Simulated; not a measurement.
# AgNMn3Si2CaCu2, a composed functional: a self-consistent calculation at fixed positions

Program: an electronic-structure code (development build), plane waves with its own PAW datasets. The cell is a stack of two films. It was generated, and needn't be a real material.

## Input

Lengths are in Å, energies in eV and positions fractional. Keys for the starting density, mixing and convergence are left out.

```yaml
crystal:
  lattice:
    - [4.004773, -0.004401, 0.001486]
    - [-0.004401, 4.012436, 0.004173]
    - [0.003676, 0.010321, 9.885038]
  atoms:
    - { symbol: Ag, position: [0.618276, 0.693489, 0.09861] }
    - { symbol: "N", position: [0.120448, 0.185736, 0.302484] }
    - { symbol: Mn, position: [0.604998, 0.165504, 0.301051] }
    - { symbol: Mn, position: [0.068397, 0.657826, 0.284061] }
    - { symbol: Mn, position: [0.104227, 0.189971, 0.099146] }
    - { symbol: Si, position: [0.962356, 0.383954, 0.89491] }
    - { symbol: Si, position: [0.958162, 0.397593, 0.662238] }
    - { symbol: Ca, position: [0.42423, 0.881814, 0.756489] }
    - { symbol: Cu, position: [0.959909, 0.936815, 0.517156] }
    - { symbol: Cu, position: [0.414544, 0.399485, 0.511168] }
kpoints:
  mp_grid: { grid: [5, 5, 2], shift: [0.0, 0.5, 0.5] }
magnetization:
  spin_polarized: false
scf:
  occupations: { method: fermi_dirac }
  lower_state_search: "off"
hamiltonian:
  pseudopotentials: { kind: paw }
  xc: { exchange: { b88: 0.6, rpw86: 0.4 }, correlation: pbesol }
basis:
  ecutwfc: 420
```

## Result

- Free energy: -36178.3758 eV per cell, -3617.8376 eV per atom (its zero depends on the PAW datasets)
- Energy extrapolated to zero smearing: -36178.1777 eV per cell
- Valence electrons: 125
- k-points at the start of the run: 25
- Spin: not polarised

Electrons near each atom are the smooth valence density's integral over a sphere (radii in Å: Ag 1.40, N 1.02, Mn 1.40, Si 1.40, Ca 1.40, Cu 1.40). The spheres may overlap, only waves up to 11 Å⁻¹ are summed, and the values aren't ionic charges.

| Atom | Electrons |
|---|---|
| Ag 1 | 18.15 |
| N 2 | 4.93 |
| Mn 3 | 14.72 |
| Mn 4 | 14.74 |
| Mn 5 | 14.62 |
| Si 6 | 3.42 |
| Si 7 | 3.60 |
| Ca 8 | 8.56 |
| Cu 9 | 18.54 |
| Cu 10 | 18.55 |

Long-wave Fourier components of the smooth valence density, as its integral over the cell times exp(-iG·r), in electrons:

| h k l | d, Å | Re | Im |
|---|---|---|---|
| 0 0 1 | 9.885 | -18.1 | -33.5 |
| 0 0 2 | 4.942 | 9.24 | -17.1 |
| 0 1 0 | 4.012 | 4.15 | -2.31 |
| 1 0 0 | 4.005 | 2.36 | -4.00 |
| 0 1 1 | 3.720 | -8.05 | 10.6 |
| 0 1 -1 | 3.715 | 1.15 | 4.25 |
| 1 0 1 | 3.713 | 0.91 | -0.17 |
| 1 0 -1 | 3.711 | -6.41 | 11.9 |
| 0 0 3 | 3.295 | -17.5 | -3.05 |
| 0 1 2 | 3.118 | 2.89 | -3.09 |
| 1 0 2 | 3.113 | 3.32 | 0.00 |
| 0 1 -2 | 3.112 | -8.43 | -5.60 |
| 1 0 -2 | 3.110 | 0.39 | 0.25 |
| 1 -1 0 | 2.838 | 25.9 | 1.72 |

This state isn't known to be the ground state.
